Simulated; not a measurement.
# CuO5TeBa2, PBEsol +U: a self-consistent calculation at fixed positions

Program: an electronic-structure code (development build), plane waves with its own PAW datasets. The cell is a crystal's, with a point defect. It was generated, and needn't be a real material.

## Input

Lengths are in Å, energies in eV and positions fractional. Keys for the starting density, mixing and convergence are left out.

```yaml
crystal:
  lattice:
    - [0.01224, 5.701804, 0.006416]
    - [5.651333, 0.01224, 0.065348]
    - [2.781272, 2.852062, -4.314682]
  atoms:
    - { symbol: Cu, position: [0.992555, 0.985229, 0.018076] }
    - { symbol: O, position: [0.266421, 0.759716, 0.004131] }
    - { symbol: O, position: [0.767051, 0.739595, 0.990491] }
    - { symbol: O, position: [0.748875, 0.240343, 0.007955] }
    - { symbol: Te, position: [0.494563, 0.483217, 0.005524] }
    - { symbol: O, position: [0.274339, 0.276864, 0.445813] }
    - { symbol: O, position: [0.707236, 0.69927, 0.608863] }
    - { symbol: Ba, position: [0.762518, 0.241869, 0.509028] }
    - { symbol: Ba, position: [0.250064, 0.751756, 0.484435] }
kpoints:
  mp_grid: { grid: [4, 4, 4], shift: [0.0, 0.5, 0.0] }
magnetization:
  spin_polarized: true
scf:
  occupations: { method: fermi_dirac, width: 0.0117 }
hamiltonian:
  pseudopotentials: { kind: paw }
  xc: pbesol
  hubbard:
    projectors: all-electron-ortho-atomic
    sites:
      - { species: Cu, l: d, u_eff: 5.85 }
      - { species: O, l: p, u_eff: 0.0 }
    v: [{ species: [Cu, O], l: [d, p], v: 1.47, r_cut: 2.399 }]
basis:
  ecutwfc: 420
```

## Result

- Free energy: -28020.8427 eV per cell, -3113.4270 eV per atom (its zero depends on the PAW datasets)
- Energy extrapolated to zero smearing: -28020.8425 eV per cell
- Valence electrons: 85
- k-points at the start of the run: 32
- Spin: collinear, with every site's spin moment under 0.01 μB

Electrons near each atom are the smooth valence density's integral over a sphere (radii in Å: Cu 1.40, O 0.95, Te 1.40, Ba 1.40). The spheres may overlap, only waves up to 11 Å⁻¹ are summed, and the values aren't ionic charges.

| Atom | Electrons |
|---|---|
| Cu 1 | 18.66 |
| O 2 | 5.64 |
| O 3 | 5.64 |
| O 4 | 5.66 |
| Te 5 | 15.27 |
| O 6 | 5.68 |
| O 7 | 5.84 |
| Ba 8 | 7.37 |
| Ba 9 | 7.37 |

Long-wave Fourier components of the smooth valence density, as its integral over the cell times exp(-iG·r), in electrons:

| h k l | d, Å | Re | Im |
|---|---|---|---|
| 0 1 0 | 4.789 | 2.64 | 5.57 |
| 1 0 0 | 4.774 | 2.77 | 5.69 |
| 1 0 1 | 4.764 | -0.33 | 4.82 |
| 0 1 1 | 4.689 | 2.19 | 4.52 |
| 0 0 1 | 4.350 | 23.6 | -1.03 |
| 1 1 1 | 4.022 | 32.3 | 0.25 |
| 1 -1 0 | 4.005 | 22.0 | -1.50 |
| 1 1 0 | 2.980 | 26.5 | 1.87 |
| 1 -1 1 | 2.968 | 18.1 | -1.84 |
| 1 1 2 | 2.927 | 26.7 | -0.34 |
| 1 -1 -1 | 2.925 | 17.6 | -2.01 |
| 2 0 1 | 2.851 | 24.9 | 1.05 |
| 0 2 1 | 2.825 | 24.6 | 2.28 |
| 0 1 -1 | 2.604 | 10.7 | 6.95 |

This state isn't known to be the ground state.
